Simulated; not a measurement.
# Pd3RhAl2Ca4, PBE: a self-consistent calculation at fixed positions

Program: an electronic-structure code (development build), plane waves with its own PAW datasets. The cell is a crystal's, with a point defect. It was generated, and needn't be a real material.

## Input

Lengths are in Å, energies in eV and positions fractional. Keys for the starting density, mixing and convergence are left out.

```yaml
crystal:
  lattice:
    - [-0.033763, 5.752758, 0.020466]
    - [5.0082, -2.905702, 0.005005]
    - [1.65221, -0.036662, -7.501158]
  atoms:
    - { symbol: Pd, position: [0.255101, 0.237345, 0.988263] }
    - { symbol: Pd, position: [0.001191, 0.757772, 0.493846] }
    - { symbol: Pd, position: [0.713953, 0.73183, 0.999235] }
    - { symbol: Rh, position: [0.012838, 0.25209, 0.488994] }
    - { symbol: Al, position: [0.115873, 0.978753, 0.76518] }
    - { symbol: Al, position: [0.876184, 0.014289, 0.264984] }
    - { symbol: Ca, position: [0.50668, 0.682911, 0.646466] }
    - { symbol: Ca, position: [0.793065, 0.292666, 0.842949] }
    - { symbol: Ca, position: [0.51138, 0.285863, 0.337773] }
    - { symbol: Ca, position: [0.224516, 0.707484, 0.145979] }
kpoints:
  mp_grid: { grid: [4, 4, 3], shift: [0.0, 0.5, 0.5] }
magnetization:
  spin_polarized: false
scf:
  occupations: { method: fermi_dirac }
  lower_state_search: "off"
hamiltonian:
  pseudopotentials: { kind: paw }
  xc: pbe
basis:
  ecutwfc: 420
```

## Result

- Free energy: -35670.7495 eV per cell, -3567.0749 eV per atom (its zero depends on the PAW datasets)
- Energy extrapolated to zero smearing: -35670.6753 eV per cell
- Valence electrons: 117
- k-points at the start of the run: 24
- Spin: not polarised

Electrons near each atom are the smooth valence density's integral over a sphere (radii in Å: Pd 1.40, Rh 1.40, Al 1.40, Ca 1.40). The spheres may overlap, only waves up to 11 Å⁻¹ are summed, and the values aren't ionic charges.

| Atom | Electrons |
|---|---|
| Pd 1 | 17.40 |
| Pd 2 | 17.38 |
| Pd 3 | 17.34 |
| Rh 4 | 16.30 |
| Al 5 | 2.30 |
| Al 6 | 2.37 |
| Ca 7 | 8.50 |
| Ca 8 | 8.46 |
| Ca 9 | 8.49 |
| Ca 10 | 8.48 |

Long-wave Fourier components of the smooth valence density, as its integral over the cell times exp(-iG·r), in electrons:

| h k l | d, Å | Re | Im |
|---|---|---|---|
| 0 0 1 | 7.506 | 1.22 | -0.56 |
| 1 -1 0 | 4.977 | 23.5 | -0.80 |
| 1 0 0 | 4.934 | 16.0 | -0.89 |
| 0 1 0 | 4.878 | -5.60 | 0.47 |
| 0 1 1 | 4.555 | -0.25 | -1.83 |
| 1 -1 -1 | 4.385 | 24.6 | -1.31 |
| 1 0 1 | 4.329 | -30.3 | -0.71 |
| 1 -1 1 | 3.945 | 8.11 | 3.34 |
| 1 0 -1 | 3.944 | -12.9 | 0.19 |
| 0 0 2 | 3.753 | 41.8 | 4.63 |
| 0 1 -1 | 3.743 | -0.97 | 0.08 |
| 0 1 2 | 3.336 | 25.1 | 4.75 |
| 1 -1 -2 | 3.176 | 16.8 | -0.73 |
| 1 0 2 | 3.144 | 13.3 | 1.45 |

This state isn't known to be the ground state.
